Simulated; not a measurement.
# Zr, a composed functional: a self-consistent calculation at fixed positions

Program: an electronic-structure code (development build), plane waves with its own PAW datasets. The system is an isolated atom, molecule or cluster in a periodic box.

## Input

Lengths are in Å, energies in eV and positions fractional. Keys for the starting density, mixing and convergence are left out.

```yaml
crystal:
  lattice:
    - [11.189412, 0.0, 0.0]
    - [0.0, 11.245529, 0.0]
    - [0.0, 0.0, 10.966872]
  atoms:
    - { symbol: Zr, position: [0.5, 0.5, 0.5], spin: 2.0 }
kpoints:
  mp_grid: { grid: [1, 1, 1], shift: [0.0, 0.0, 0.0] }
magnetization:
  spin_polarized: true
scf:
  occupations: { method: fermi_dirac, width: 0.0113 }
hamiltonian:
  pseudopotentials: { kind: paw }
  xc:
    exchange: { pbe: { weight: 1.0, kappa: 0.479, mu: 0.1729 } }
    correlation: { pbe: { weight: 1.0, beta: 0.0625 } }
basis:
  ecutwfc: 420
```

## Result

- Free energy: -4142.9744 eV per cell, -4142.9744 eV per atom (its zero depends on the PAW datasets)
- Energy extrapolated to zero smearing: -4142.9744 eV per cell
- Valence electrons: 12
- k-points at the start of the run: 1 (the crystal's symmetry wasn't imposed)
- Spin: collinear
- Total spin moment of the cell: about 4.0 μB

Electrons near each atom are the smooth valence density's integral over a sphere (radii in Å: Zr 1.40). The spheres may overlap, only waves up to 11 Å⁻¹ are summed, and the values aren't ionic charges. The spin moments are the program's own, from other spheres that don't overlap.

| Atom | Electrons | Spin moment, μB |
|---|---|---|
| Zr 1 | 9.98 | 3.99 |

Long-wave Fourier components of the smooth valence density, as its integral over the cell times exp(-iG·r), in electrons:

| h k l | d, Å | Re | Im |
|---|---|---|---|
| 0 1 0 | 11.245 | -11.2 | 0.00 |
| 1 0 0 | 11.189 | -11.2 | 0.00 |
| 0 0 1 | 10.967 | -11.2 | 0.00 |
| 1 1 0 | 7.932 | 10.6 | 0.00 |
| 1 -1 0 | 7.932 | 10.6 | 0.00 |
| 0 1 1 | 7.851 | 10.5 | 0.00 |
| 0 1 -1 | 7.851 | 10.5 | 0.00 |
| 1 0 1 | 7.832 | 10.5 | 0.00 |
| 1 0 -1 | 7.832 | 10.5 | 0.00 |
| 1 1 1 | 6.427 | -9.95 | 0.00 |
| 1 1 -1 | 6.427 | -9.93 | 0.00 |
| 1 -1 1 | 6.427 | -9.96 | 0.00 |
| 1 -1 -1 | 6.427 | -9.93 | 0.00 |
| 0 2 0 | 5.623 | 9.46 | 0.00 |

This state isn't known to be the ground state.
